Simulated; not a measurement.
# Ru9Fe9, r2SCAN: a self-consistent calculation at fixed positions

Program: an electronic-structure code (development build), plane waves with its own PAW datasets. The cell is a slab in vacuum. It was generated, and needn't be a real material.

## Input

Lengths are in Å, energies in eV and positions fractional. Keys for the starting density, mixing and convergence are left out.

```yaml
crystal:
  lattice:
    - [4.303765, 0.0, 0.0]
    - [-2.239277, -3.600465, 0.0]
    - [0.0, 0.0, 25.662454]
  atoms:
    - { symbol: Ru, position: [0.92071, 0.080306, 0.013359] }
    - { symbol: Ru, position: [0.574093, 0.412322, 0.078617] }
    - { symbol: Ru, position: [0.244825, 0.729071, 0.144008] }
    - { symbol: Ru, position: [0.921583, 0.041965, 0.208197] }
    - { symbol: Ru, position: [0.57859, 0.377524, 0.272541] }
    - { symbol: Ru, position: [0.228709, 0.672932, 0.334651] }
    - { symbol: Ru, position: [0.890821, 0.007244, 0.399898] }
    - { symbol: Ru, position: [0.552733, 0.331272, 0.463076] }
    - { symbol: Ru, position: [0.242028, 0.664166, 0.52888] }
    - { symbol: Fe, position: [0.237374, 0.742493, 0.047383] }
    - { symbol: Fe, position: [0.908113, 0.053881, 0.111114] }
    - { symbol: Fe, position: [0.567827, 0.380548, 0.177364] }
    - { symbol: Fe, position: [0.245289, 0.706947, 0.240306] }
    - { symbol: Fe, position: [0.904668, 0.048603, 0.300407] }
    - { symbol: Fe, position: [0.563483, 0.357306, 0.369908] }
    - { symbol: Fe, position: [0.25467, 0.679515, 0.433647] }
    - { symbol: Fe, position: [0.9052, 0.027697, 0.496843] }
    - { symbol: Fe, position: [0.560512, 0.333748, 0.559498] }
kpoints:
  mp_grid: { grid: [5, 5, 1], shift: [0.5, 0.0, 0.0] }
magnetization:
  spin_polarized: false
scf:
  occupations: { method: cold, width: 0.1845 }
  lower_state_search: "off"
hamiltonian:
  pseudopotentials: { kind: paw }
  xc: r2scan
basis:
  ecutwfc: 500
```

## Result

- Free energy: -93367.2161 eV per cell, -5187.0676 eV per atom (its zero depends on the PAW datasets)
- Energy extrapolated to zero smearing: -93367.1850 eV per cell
- Valence electrons: 288
- k-points at the start of the run: 13
- Spin: not polarised

Electrons near each atom are the smooth valence density's integral over a sphere (radii in Å: Ru 1.40, Fe 1.40). The spheres may overlap, only waves up to 11 Å⁻¹ are summed, and the values aren't ionic charges.

| Atom | Electrons |
|---|---|
| Ru 1 | 14.87 |
| Ru 2 | 15.18 |
| Ru 3 | 15.30 |
| Ru 4 | 15.37 |
| Ru 5 | 15.37 |
| Ru 6 | 15.31 |
| Ru 7 | 15.31 |
| Ru 8 | 15.34 |
| Ru 9 | 15.15 |
| Fe 10 | 15.82 |
| Fe 11 | 16.02 |
| Fe 12 | 16.07 |
| Fe 13 | 16.12 |
| Fe 14 | 16.16 |
| Fe 15 | 16.09 |
| Fe 16 | 16.10 |
| Fe 17 | 15.89 |
| Fe 18 | 15.44 |

Long-wave Fourier components of the smooth valence density, as its integral over the cell times exp(-iG·r), in electrons:

| h k l | d, Å | Re | Im |
|---|---|---|---|
| 0 0 1 | 25.663 | -36.2 | -149 |
| 0 0 2 | 12.831 | 32.1 | -16.3 |
| 0 0 3 | 8.554 | -25.2 | -26.6 |
| 0 0 4 | 6.416 | 20.7 | -24.0 |
| 0 0 5 | 5.133 | -8.95 | -6.14 |
| 0 0 6 | 4.277 | 0.35 | -21.6 |
| 1 -1 0 | 3.733 | 0.78 | 4.52 |
| 1 -1 1 | 3.695 | 6.98 | 5.60 |
| 1 -1 -1 | 3.695 | -2.39 | 9.86 |
| 0 0 7 | 3.666 | 4.54 | 1.89 |
| 1 0 0 | 3.655 | -2.01 | -3.78 |
| 1 0 1 | 3.618 | 14.9 | -2.72 |
| 1 0 -1 | 3.618 | 18.1 | 2.94 |
| 0 1 0 | 3.600 | -0.15 | -4.86 |

This state isn't known to be the ground state.
